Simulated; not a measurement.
# Cu2Sb2As2, a composed functional: a self-consistent calculation at fixed positions

Program: an electronic-structure code (development build), plane waves with its own PAW datasets. The cell is a known structure type with other elements put in, then strained and with its atoms displaced. It was generated, and needn't be a real material.

## Input

Lengths are in Å, energies in eV and positions fractional. Keys for the starting density, mixing and convergence are left out.

```yaml
crystal:
  lattice:
    - [4.258253, 0.002684, 0.004324]
    - [-2.126802, 3.643227, -0.026673]
    - [0.007923, -0.051865, 7.775556]
  atoms:
    - { symbol: Cu, position: [0.325458, 0.660681, 0.254679] }
    - { symbol: Cu, position: [0.668663, 0.335982, 0.747597] }
    - { symbol: Sb, position: [0.319759, 0.652549, 0.755667] }
    - { symbol: Sb, position: [0.652539, 0.328637, 0.256173] }
    - { symbol: As, position: [0.005256, 0.99866, 0.004898] }
    - { symbol: As, position: [0.009259, 0.991979, 0.499856] }
kpoints:
  mp_grid: { grid: [5, 5, 3], shift: [0.0, 0.5, 0.5] }
magnetization:
  spin_polarized: false
scf:
  occupations: { method: fermi_dirac, width: 0.0522 }
  lower_state_search: "off"
hamiltonian:
  pseudopotentials: { kind: paw }
  xc: { exchange: { rpw86: 0.47, rpbe: 0.53 }, correlation: pbe }
basis:
  ecutwfc: 420
```

## Result

- Free energy: -36053.9635 eV per cell, -6008.9939 eV per atom (its zero depends on the PAW datasets)
- Energy extrapolated to zero smearing: -36053.9494 eV per cell
- Valence electrons: 98
- k-points at the start of the run: 38
- Spin: not polarised

Electrons near each atom are the smooth valence density's integral over a sphere (radii in Å: Cu 1.40, Sb 1.40, As 1.40). The spheres may overlap, only waves up to 11 Å⁻¹ are summed, and the values aren't ionic charges.

| Atom | Electrons |
|---|---|
| Cu 1 | 18.71 |
| Cu 2 | 18.70 |
| Sb 3 | 13.23 |
| Sb 4 | 13.24 |
| As 5 | 13.77 |
| As 6 | 13.78 |

Long-wave Fourier components of the smooth valence density, as its integral over the cell times exp(-iG·r), in electrons:

| h k l | d, Å | Re | Im |
|---|---|---|---|
| 0 0 1 | 7.775 | -0.85 | -0.43 |
| 0 0 2 | 3.888 | -30.1 | 1.34 |
| 1 0 0 | 3.679 | -2.69 | -2.19 |
| 1 -1 0 | 3.675 | -3.14 | -2.08 |
| 0 1 0 | 3.644 | -4.76 | -0.14 |
| 1 -1 1 | 3.333 | 9.78 | 0.55 |
| 1 0 -1 | 3.332 | 10.7 | -0.77 |
| 1 0 1 | 3.319 | -9.91 | 0.47 |
| 0 1 -1 | 3.317 | -9.30 | 1.01 |
| 1 -1 -1 | 3.311 | -9.02 | 1.76 |
| 0 1 1 | 3.283 | 10.0 | -1.05 |
| 1 -1 2 | 2.682 | 38.8 | -2.38 |
| 1 0 -2 | 2.679 | 38.3 | 1.39 |
| 0 1 -2 | 2.677 | 42.2 | 2.59 |

This state isn't known to be the ground state.
